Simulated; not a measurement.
# BeAg, a composed functional: a self-consistent calculation at fixed positions

Program: an electronic-structure code (development build), plane waves with its own PAW datasets. The cell is a known structure type with other elements put in, at an estimated volume. It was generated, and needn't be a real material.

## Input

Lengths are in Å, energies in eV and positions fractional. Keys for the starting density, mixing and convergence are left out.

```yaml
crystal:
  lattice:
    - [2.980824, 0.0, 0.0]
    - [0.0, 2.980824, 0.0]
    - [0.0, 0.0, 2.980824]
  atoms:
    - { symbol: Be, position: [0.0, 0.0, 0.0] }
    - { symbol: Ag, position: [0.5, 0.5, 0.5] }
kpoints:
  mp_grid: { grid: [6, 6, 6], shift: [0.5, 0.5, 0.5] }
magnetization:
  spin_polarized: false
scf:
  occupations: { method: fermi_dirac }
  lower_state_search: "off"
hamiltonian:
  pseudopotentials: { kind: paw }
  xc:
    exchange: { pbe: { weight: 1.0, kappa: 0.668, mu: 0.1381 } }
    correlation: lda
basis:
  ecutwfc: 420
```

## Result

- Free energy: -7670.1905 eV per cell, -3835.0952 eV per atom (its zero depends on the PAW datasets)
- Energy extrapolated to zero smearing: -7670.1850 eV per cell
- Valence electrons: 21
- k-points at the start of the run: 10
- Spin: not polarised

Electrons near each atom are the smooth valence density's integral over a sphere (radii in Å: Be 1.31, Ag 1.40). The spheres may overlap, only waves up to 11 Å⁻¹ are summed, and the values aren't ionic charges.

| Atom | Electrons |
|---|---|
| Be 1 | 1.74 |
| Ag 2 | 18.27 |

Long-wave Fourier components of the smooth valence density, as its integral over the cell times exp(-iG·r), in electrons:

| h k l | d, Å | Re | Im |
|---|---|---|---|
| 0 0 1 | 2.981 | -12.0 | 0.00 |
| 0 1 0 | 2.981 | -12.0 | 0.00 |
| 1 0 0 | 2.981 | -12.0 | 0.00 |
| 0 1 1 | 2.108 | 8.96 | 0.00 |
| 0 1 -1 | 2.108 | 8.96 | 0.00 |
| 1 0 1 | 2.108 | 8.96 | 0.00 |
| 1 0 -1 | 2.108 | 8.96 | 0.00 |
| 1 1 0 | 2.108 | 8.96 | 0.00 |
| 1 -1 0 | 2.108 | 8.96 | 0.00 |
| 1 1 1 | 1.721 | -6.65 | 0.00 |
| 1 1 -1 | 1.721 | -6.65 | 0.00 |
| 1 -1 1 | 1.721 | -6.65 | 0.00 |
| 1 -1 -1 | 1.721 | -6.65 | 0.00 |
| 0 0 2 | 1.490 | 4.91 | 0.00 |

This state isn't known to be the ground state.
